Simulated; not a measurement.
# Ag, RPBE: a self-consistent calculation at fixed positions

Program: an electronic-structure code (development build), plane waves with its own PAW datasets. The system is an isolated atom, molecule or cluster in a periodic box.

## Input

Lengths are in Å, energies in eV and positions fractional. Keys for the starting density, mixing and convergence are left out.

```yaml
crystal:
  lattice:
    - [11.602668, 0.0, 0.0]
    - [0.0, 9.652292, 0.0]
    - [0.0, 0.0, 8.386461]
  atoms:
    - { symbol: Ag, position: [0.438791, 0.931122, 0.562542] }
kpoints:
  mp_grid: { grid: [1, 1, 1], shift: [0.0, 0.0, 0.0] }
magnetization:
  spin_polarized: false
scf:
  occupations: { method: fermi_dirac }
  lower_state_search: "off"
hamiltonian:
  pseudopotentials: { kind: paw }
  xc: rpbe
basis:
  ecutwfc: 420
```

## Result

- Free energy: -7596.4939 eV per cell, -7596.4939 eV per atom (its zero depends on the PAW datasets)
- Energy extrapolated to zero smearing: -7596.4246 eV per cell
- Valence electrons: 19
- k-points at the start of the run: 1
- Spin: not polarised

Electrons near each atom are the smooth valence density's integral over a sphere (radii in Å: Ag 1.40). The spheres may overlap, only waves up to 11 Å⁻¹ are summed, and the values aren't ionic charges.

| Atom | Electrons |
|---|---|
| Ag 1 | 17.79 |

Long-wave Fourier components of the smooth valence density, as its integral over the cell times exp(-iG·r), in electrons:

| h k l | d, Å | Re | Im |
|---|---|---|---|
| 1 0 0 | 11.603 | -17.1 | -6.90 |
| 0 1 0 | 9.652 | 16.5 | 7.61 |
| 0 0 1 | 8.386 | -16.5 | 6.84 |
| 1 1 0 | 7.420 | -12.0 | -12.8 |
| 1 -1 0 | 7.420 | -17.6 | 0.85 |
| 1 0 1 | 6.797 | 17.3 | -0.14 |
| 1 0 -1 | 6.797 | 12.4 | 12.2 |
| 0 1 1 | 6.331 | -17.1 | -0.68 |
| 0 1 -1 | 6.331 | -11.6 | -12.6 |
| 2 0 0 | 5.801 | 12.1 | 11.7 |
| 1 1 1 | 5.557 | 15.2 | 6.85 |
| 1 1 -1 | 5.557 | 5.87 | 15.6 |
| 1 -1 1 | 5.557 | 15.0 | -7.10 |
| 1 -1 -1 | 5.557 | 15.7 | 5.62 |

This state isn't known to be the ground state.
